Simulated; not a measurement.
# Ni3N4C4S5, PBE: a self-consistent calculation at fixed positions

Program: an electronic-structure code (development build), plane waves with its own PAW datasets. The system is an isolated atom, molecule or cluster in a periodic box.

## Input

Lengths are in Å, energies in eV and positions fractional. Keys for the starting density, mixing and convergence are left out.

```yaml
crystal:
  lattice:
    - [18.852228, 0.0, 0.0]
    - [0.0, 18.852228, 0.0]
    - [0.0, 0.0, 18.852228]
  atoms:
    - { symbol: Ni, position: [0.5, 0.5, 0.5] }
    - { symbol: "N", position: [0.590552961, 0.5, 0.447036843] }
    - { symbol: C, position: [0.65243131, 0.5, 0.43497284] }
    - { symbol: S, position: [0.735563077, 0.5, 0.420726717] }
    - { symbol: "N", position: [0.409447039, 0.5, 0.552963157] }
    - { symbol: C, position: [0.34756869, 0.5, 0.56502716] }
    - { symbol: S, position: [0.264436923, 0.5, 0.579273283] }
    - { symbol: S, position: [0.456904258, 0.404022763, 0.420726717] }
    - { symbol: C, position: [0.373772491, 0.404022763, 0.43497284] }
    - { symbol: "N", position: [0.311894142, 0.404022763, 0.447036843] }
    - { symbol: S, position: [0.456904258, 0.595977237, 0.420726717] }
    - { symbol: C, position: [0.373772491, 0.595977237, 0.43497284] }
    - { symbol: "N", position: [0.311894142, 0.595977237, 0.447036843] }
    - { symbol: Ni, position: [0.221341181, 0.595977237, 0.5] }
    - { symbol: Ni, position: [0.221341181, 0.404022763, 0.5] }
    - { symbol: S, position: [0.543095742, 0.404022763, 0.579273283] }
kpoints:
  mp_grid: { grid: [1, 1, 1], shift: [0.0, 0.0, 0.0] }
magnetization:
  spin_polarized: false
scf:
  occupations: { method: methfessel_paxton, width: 0.0141 }
  lower_state_search: "off"
hamiltonian:
  pseudopotentials: { kind: paw }
  xc: pbe
basis:
  ecutwfc: 420
```

## Result

- Free energy: -24556.9270 eV per cell, -1534.8079 eV per atom (its zero depends on the PAW datasets)
- Energy extrapolated to zero smearing: -24556.9250 eV per cell
- Valence electrons: 120
- k-points at the start of the run: 1
- Spin: not polarised

Electrons near each atom are the smooth valence density's integral over a sphere (radii in Å: Ni 1.38, N 1.02, C 1.06, S 1.32). The spheres may overlap, only waves up to 11 Å⁻¹ are summed, and the values aren't ionic charges.

| Atom | Electrons |
|---|---|
| Ni 1 | 17.54 |
| N 2 | 5.29 |
| C 3 | 4.84 |
| S 4 | 5.65 |
| N 5 | 5.26 |
| C 6 | 4.86 |
| S 7 | 5.74 |
| S 8 | 5.65 |
| C 9 | 4.86 |
| N 10 | 5.28 |
| S 11 | 5.69 |
| C 12 | 4.86 |
| N 13 | 5.28 |
| Ni 14 | 17.15 |
| Ni 15 | 17.14 |
| S 16 | 4.87 |

Long-wave Fourier components of the smooth valence density, as its integral over the cell times exp(-iG·r), in electrons:

| h k l | d, Å | Re | Im |
|---|---|---|---|
| 0 0 1 | 18.852 | -112 | -9.25 |
| 0 1 0 | 18.852 | -106 | -3.39 |
| 1 0 0 | 18.852 | -52.0 | -51.0 |
| 0 1 1 | 13.331 | 101 | 10.4 |
| 0 1 -1 | 13.331 | 97.6 | -4.59 |
| 1 0 1 | 13.331 | 49.8 | 55.4 |
| 1 0 -1 | 13.331 | 45.2 | 43.4 |
| 1 1 0 | 13.331 | 48.6 | 44.8 |
| 1 -1 0 | 13.331 | 46.8 | 38.4 |
| 1 1 1 | 10.884 | -49.7 | -47.5 |
| 1 1 -1 | 10.884 | -39.6 | -38.6 |
| 1 -1 1 | 10.884 | -45.1 | -42.8 |
| 1 -1 -1 | 10.884 | -41.0 | -32.3 |
| 0 0 2 | 9.426 | 92.2 | 16.1 |

This state isn't known to be the ground state.
